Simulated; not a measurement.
# K4Cu4O4, PBE +U: a self-consistent calculation at fixed positions

Program: an electronic-structure code (development build), plane waves with its own PAW datasets. The cell matches entry 1535585 of the Crystallography Open Database, at 1.031 times its volume per atom.

## Input

Lengths are in Å, energies in eV and positions fractional. Keys for the starting density, mixing and convergence are left out.

```yaml
crystal:
  lattice:
    - [-4.72306149, 4.72306149, 2.74796305]
    - [4.72306149, -4.72306149, 2.74796305]
    - [4.72306149, 4.72306149, -2.74796305]
  atoms:
    - { symbol: K, position: [0.7484, 0.9354, 0.187] }
    - { symbol: K, position: [0.0646, 0.2516, 0.813] }
    - { symbol: K, position: [0.7484, 0.5614, 0.813] }
    - { symbol: K, position: [0.4386, 0.2516, 0.187] }
    - { symbol: Cu, position: [0.1103, 0.6103, 0.2206], spin: 1.0 }
    - { symbol: Cu, position: [0.3897, 0.6103, 0.5], spin: 1.0 }
    - { symbol: Cu, position: [0.3897, 0.8897, 0.7794], spin: 1.0 }
    - { symbol: Cu, position: [0.1103, 0.8897, 0.5], spin: 1.0 }
    - { symbol: O, position: [0.2258, 0.0038, 0.778] }
    - { symbol: O, position: [0.9962, 0.7742, 0.222] }
    - { symbol: O, position: [0.2258, 0.4478, 0.222] }
    - { symbol: O, position: [0.5522, 0.7742, 0.778] }
kpoints:
  mp_grid: { grid: [4, 4, 3], shift: [0.0, 0.0, 0.5] }
magnetization:
  spin_polarized: true
scf:
  occupations: { method: fermi_dirac }
  lower_state_search: "off"
hamiltonian:
  pseudopotentials: { kind: paw }
  xc: pbe
  hubbard:
    projectors: all-electron-ortho-atomic
    sites: [{ species: Cu, l: d, u_eff: 6.03 }]
basis:
  ecutwfc: 420
```

## Result

- Free energy: -34920.2958 eV per cell, -2910.0246 eV per atom (its zero depends on the PAW datasets)
- Energy extrapolated to zero smearing: -34920.2958 eV per cell
- Valence electrons: 136
- k-points at the start of the run: 17
- Spin: collinear, with every site's spin moment under 0.01 μB

Electrons near each atom are the smooth valence density's integral over a sphere (radii in Å: K 1.40, Cu 1.40, O 0.95). The spheres may overlap, only waves up to 11 Å⁻¹ are summed, and the values aren't ionic charges.

| Atom | Electrons |
|---|---|
| K 1 | 7.85 |
| K 2 | 7.85 |
| K 3 | 7.85 |
| K 4 | 7.85 |
| Cu 5 | 19.04 |
| Cu 6 | 19.04 |
| Cu 7 | 19.04 |
| Cu 8 | 19.04 |
| O 9 | 5.63 |
| O 10 | 5.63 |
| O 11 | 5.63 |
| O 12 | 5.63 |

Long-wave Fourier components of the smooth valence density, as its integral over the cell times exp(-iG·r), in electrons:

| h k l | d, Å | Re | Im |
|---|---|---|---|
| 0 0 1 | 6.679 | -13.1 | 0.00 |
| 1 -1 0 | 6.679 | -13.1 | 0.00 |
| 0 1 0 | 4.750 | 1.79 | 43.9 |
| 0 1 -1 | 4.750 | 1.79 | -43.9 |
| 1 0 0 | 4.750 | 1.79 | -43.9 |
| 1 0 -1 | 4.750 | 1.79 | 43.9 |
| 1 -1 1 | 4.723 | -7.71 | 0.00 |
| 1 -1 -1 | 4.723 | -7.71 | 0.00 |
| 0 1 1 | 3.349 | -1.07 | 5.68 |
| 0 1 -2 | 3.349 | -1.07 | -5.68 |
| 1 0 1 | 3.349 | -1.07 | -5.68 |
| 1 0 -2 | 3.349 | -1.07 | 5.68 |
| 1 -2 0 | 3.349 | -1.07 | -5.68 |
| 1 -2 1 | 3.349 | -1.07 | 5.68 |

This state isn't known to be the ground state.
